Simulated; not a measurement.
# Ba2Fe2P2F2, PBE +U: a self-consistent calculation at fixed positions

Program: an electronic-structure code (development build), plane waves with its own PAW datasets. The cell is a known structure type with other elements put in, then strained and with its atoms displaced. It was generated, and needn't be a real material.

## Input

Lengths are in Å, energies in eV and positions fractional. Keys for the starting density, mixing and convergence are left out.

```yaml
crystal:
  lattice:
    - [4.196104, -0.152284, 0.156774]
    - [-0.152284, 4.231909, 0.083788]
    - [0.356517, 0.190542, 9.362031]
  atoms:
    - { symbol: Ba, position: [0.233946, 0.246867, 0.337751], spin: 0.0 }
    - { symbol: Ba, position: [0.757791, 0.730632, 0.668118], spin: 0.0 }
    - { symbol: Fe, position: [0.251778, 0.740097, 0.995076], spin: 4.0 }
    - { symbol: Fe, position: [0.746477, 0.247994, 0.006237], spin: 4.0 }
    - { symbol: P, position: [0.758829, 0.762808, 0.139038], spin: 0.0 }
    - { symbol: P, position: [0.257128, 0.237577, 0.852051], spin: 0.0 }
    - { symbol: F, position: [0.259687, 0.749313, 0.499959], spin: 0.0 }
    - { symbol: F, position: [0.748849, 0.244823, 0.492917], spin: 0.0 }
kpoints:
  mp_grid: { grid: [4, 4, 2], shift: [0.5, 0.0, 0.0] }
magnetization:
  spin_polarized: true
scf:
  occupations: { method: fermi_dirac }
hamiltonian:
  pseudopotentials: { kind: paw }
  xc: pbe
  hubbard:
    projectors: all-electron-ortho-atomic
    sites: [{ species: Fe, l: d, u_eff: 4.95 }]
basis:
  ecutwfc: 420
```

## Result

- Free energy: -23992.3769 eV per cell, -2999.0471 eV per atom (its zero depends on the PAW datasets)
- Energy extrapolated to zero smearing: -23992.3767 eV per cell
- Valence electrons: 76
- k-points at the start of the run: 16
- Spin: collinear
- Total spin moment of the cell: about 0.0 μB

Electrons near each atom are the smooth valence density's integral over a sphere (radii in Å: Ba 1.40, Fe 1.40, P 1.39, F 0.96). The spheres may overlap, only waves up to 11 Å⁻¹ are summed, and the values aren't ionic charges. The spin moments are the program's own, from other spheres that don't overlap.

| Atom | Electrons | Spin moment, μB |
|---|---|---|
| Ba 1 | 7.39 | 0.00 |
| Ba 2 | 7.38 | 0.00 |
| Fe 3 | 15.31 | -3.28 |
| Fe 4 | 15.30 | 3.27 |
| P 5 | 4.66 | 0.00 |
| P 6 | 4.60 | 0.00 |
| F 7 | 6.72 | 0.00 |
| F 8 | 6.72 | 0.00 |

Long-wave Fourier components of the smooth valence density, as its integral over the cell times exp(-iG·r), in electrons:

| h k l | d, Å | Re | Im |
|---|---|---|---|
| 0 0 1 | 9.335 | 13.7 | -0.10 |
| 0 0 2 | 4.668 | 32.4 | 0.50 |
| 0 1 0 | 4.221 | -0.55 | -0.07 |
| 1 0 0 | 4.178 | -0.04 | 0.01 |
| 1 0 1 | 3.929 | -3.40 | -0.17 |
| 0 1 1 | 3.911 | -5.62 | -0.39 |
| 0 1 -1 | 3.783 | 4.90 | 0.90 |
| 1 0 -1 | 3.708 | 2.46 | 0.66 |
| 1 0 2 | 3.241 | 11.2 | -0.07 |
| 0 1 2 | 3.202 | 9.42 | 0.43 |
| 0 0 3 | 3.112 | 15.4 | -1.75 |
| 1 -1 0 | 3.087 | -23.2 | 0.73 |
| 0 1 -2 | 3.064 | -9.13 | -0.37 |
| 1 0 -2 | 3.000 | -11.6 | -0.04 |

This state isn't known to be the ground state.
